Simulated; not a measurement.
# Sn2Li2Gd2, PBE: a self-consistent calculation at fixed positions

Program: an electronic-structure code (development build), plane waves with its own PAW datasets. The cell is a known structure type with other elements put in, at an estimated volume. It was generated, and needn't be a real material.

## Input

Lengths are in Å, energies in eV and positions fractional. Keys for the starting density, mixing and convergence are left out.

```yaml
crystal:
  lattice:
    - [0.0, 6.87643937, 6.87643937]
    - [3.43821968, 0.0, 3.43821968]
    - [3.43821968, 3.43821968, 0.0]
  atoms:
    - { symbol: Sn, position: [0.0, 0.0, 0.0] }
    - { symbol: Sn, position: [0.5, 0.0, 0.0] }
    - { symbol: Li, position: [0.125, 0.25, 0.25] }
    - { symbol: Li, position: [0.625, 0.25, 0.25] }
    - { symbol: Gd, position: [0.25, 0.5, 0.5] }
    - { symbol: Gd, position: [0.75, 0.5, 0.5] }
kpoints:
  mp_grid: { grid: [3, 5, 5], shift: [0.5, 0.0, 0.0] }
magnetization:
  spin_polarized: true
scf:
  occupations: { method: methfessel_paxton, width: 0.0788 }
hamiltonian:
  pseudopotentials: { kind: paw }
  xc: pbe
basis:
  ecutwfc: 420
```

## Result

- Free energy: -31124.8800 eV per cell, -5187.4800 eV per atom (its zero depends on the PAW datasets)
- Energy extrapolated to zero smearing: -31124.8802 eV per cell
- Valence electrons: 70
- k-points at the start of the run: 24
- Spin: collinear
- Total spin moment of the cell: about 14.0 μB

Electrons near each atom are the smooth valence density's integral over a sphere (radii in Å: Sn 1.40, Li 1.40, Gd 1.40). The spheres may overlap, only waves up to 11 Å⁻¹ are summed, and the values aren't ionic charges. The spin moments are the program's own, from other spheres that don't overlap.

| Atom | Electrons | Spin moment, μB |
|---|---|---|
| Sn 1 | 12.27 | -0.04 |
| Sn 2 | 12.27 | -0.04 |
| Li 3 | 2.83 | 0.01 |
| Li 4 | 2.83 | 0.01 |
| Gd 5 | 15.59 | 6.92 |
| Gd 6 | 15.59 | 6.92 |

Long-wave Fourier components of the smooth valence density, as the integral over the cell of the density times exp(-iG·r), in electrons:

| h k l | d, Å | Re | Im |
|---|---|---|---|
| 2 0 0 | 3.970 | -5.09 | -4.30 |
| 0 1 0 | 3.970 | -5.08 | -4.30 |
| 2 1 1 | 3.970 | -5.08 | 4.30 |
| 0 0 1 | 3.970 | -5.08 | -4.30 |
| 0 1 1 | 3.438 | 37.2 | 0.00 |
| 2 0 1 | 3.438 | 37.2 | 0.00 |
| 2 1 0 | 3.438 | 37.2 | 0.00 |
| 2 -1 0 | 2.431 | 33.4 | 0.00 |
| 4 1 1 | 2.431 | 33.4 | 0.00 |
| 2 0 -1 | 2.431 | 33.4 | 0.00 |
| 2 1 2 | 2.431 | 33.4 | 0.00 |
| 2 2 1 | 2.431 | 33.4 | 0.00 |
| 0 1 -1 | 2.431 | 33.3 | 0.00 |
| 2 -1 -1 | 2.073 | -3.14 | 2.94 |

This state isn't known to be the ground state.
